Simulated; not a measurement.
# B2Rh3Ce, r2SCAN: a self-consistent calculation at fixed positions

Program: an electronic-structure code (development build), plane waves with its own PAW datasets. The cell matches entry 1510972 of the Crystallography Open Database, at 0.962 times its volume per atom.

## Input

Lengths are in Å, energies in eV and positions fractional. Keys for the starting density, mixing and convergence are left out.

```yaml
crystal:
  lattice:
    - [5.4279293, 0.0, 0.0]
    - [-2.71396465, 4.70072102, 0.0]
    - [0.0, 0.0, 3.04512855]
  atoms:
    - { symbol: B, position: [0.3333, 0.6667, 0.0] }
    - { symbol: B, position: [0.6666, 0.3333, 0.0] }
    - { symbol: Rh, position: [0.5, 0.0, 0.5] }
    - { symbol: Rh, position: [0.5, 0.5, 0.5] }
    - { symbol: Rh, position: [0.0, 0.5, 0.5] }
    - { symbol: Ce, position: [0.0, 0.0, 0.0] }
kpoints:
  mp_grid: { grid: [4, 4, 6], shift: [0.0, 0.0, 0.5] }
magnetization:
  spin_polarized: true
scf:
  occupations: { method: fermi_dirac }
hamiltonian:
  pseudopotentials: { kind: paw }
  xc: r2scan
basis:
  ecutwfc: 500
```

## Result

- Free energy: -26153.1521 eV per cell, -4358.8587 eV per atom (its zero depends on the PAW datasets)
- Energy extrapolated to zero smearing: -26153.0932 eV per cell
- Valence electrons: 69
- k-points at the start of the run: 21
- Spin: collinear
- Total spin moment of the cell: about 1.0 μB

Electrons near each atom are the smooth valence density's integral over a sphere (radii in Å: B 1.15, Rh 1.40, Ce 1.40). The spheres may overlap, only waves up to 11 Å⁻¹ are summed, and the values aren't ionic charges. The spin moments are the program's own, from other spheres that don't overlap.

| Atom | Electrons | Spin moment, μB |
|---|---|---|
| B 1 | 3.09 | 0.00 |
| B 2 | 3.09 | 0.00 |
| Rh 3 | 16.75 | -0.02 |
| Rh 4 | 16.75 | -0.02 |
| Rh 5 | 16.75 | -0.02 |
| Ce 6 | 9.50 | 0.87 |

Long-wave Fourier components of the smooth valence density, as its integral over the cell times exp(-iG·r), in electrons:

| h k l | d, Å | Re | Im |
|---|---|---|---|
| 1 0 0 | 4.701 | -8.22 | 0.00 |
| 1 -1 0 | 4.701 | -8.22 | 0.00 |
| 0 1 0 | 4.701 | -8.21 | 0.00 |
| 0 0 1 | 3.045 | -25.1 | 0.00 |
| 2 -1 0 | 2.714 | -3.87 | 0.00 |
| 1 1 0 | 2.714 | -3.87 | 0.00 |
| 1 -2 0 | 2.714 | -3.87 | 0.00 |
| 1 0 1 | 2.556 | 11.4 | 0.00 |
| 1 0 -1 | 2.556 | 11.4 | 0.00 |
| 1 -1 1 | 2.556 | 11.4 | 0.00 |
| 1 -1 -1 | 2.556 | 11.4 | 0.00 |
| 0 1 1 | 2.556 | 11.4 | 0.00 |
| 0 1 -1 | 2.556 | 11.4 | 0.00 |
| 2 0 0 | 2.350 | 26.8 | 0.00 |

This state isn't known to be the ground state. An open f shell has many self-consistent states, and a run often ends in a higher one.
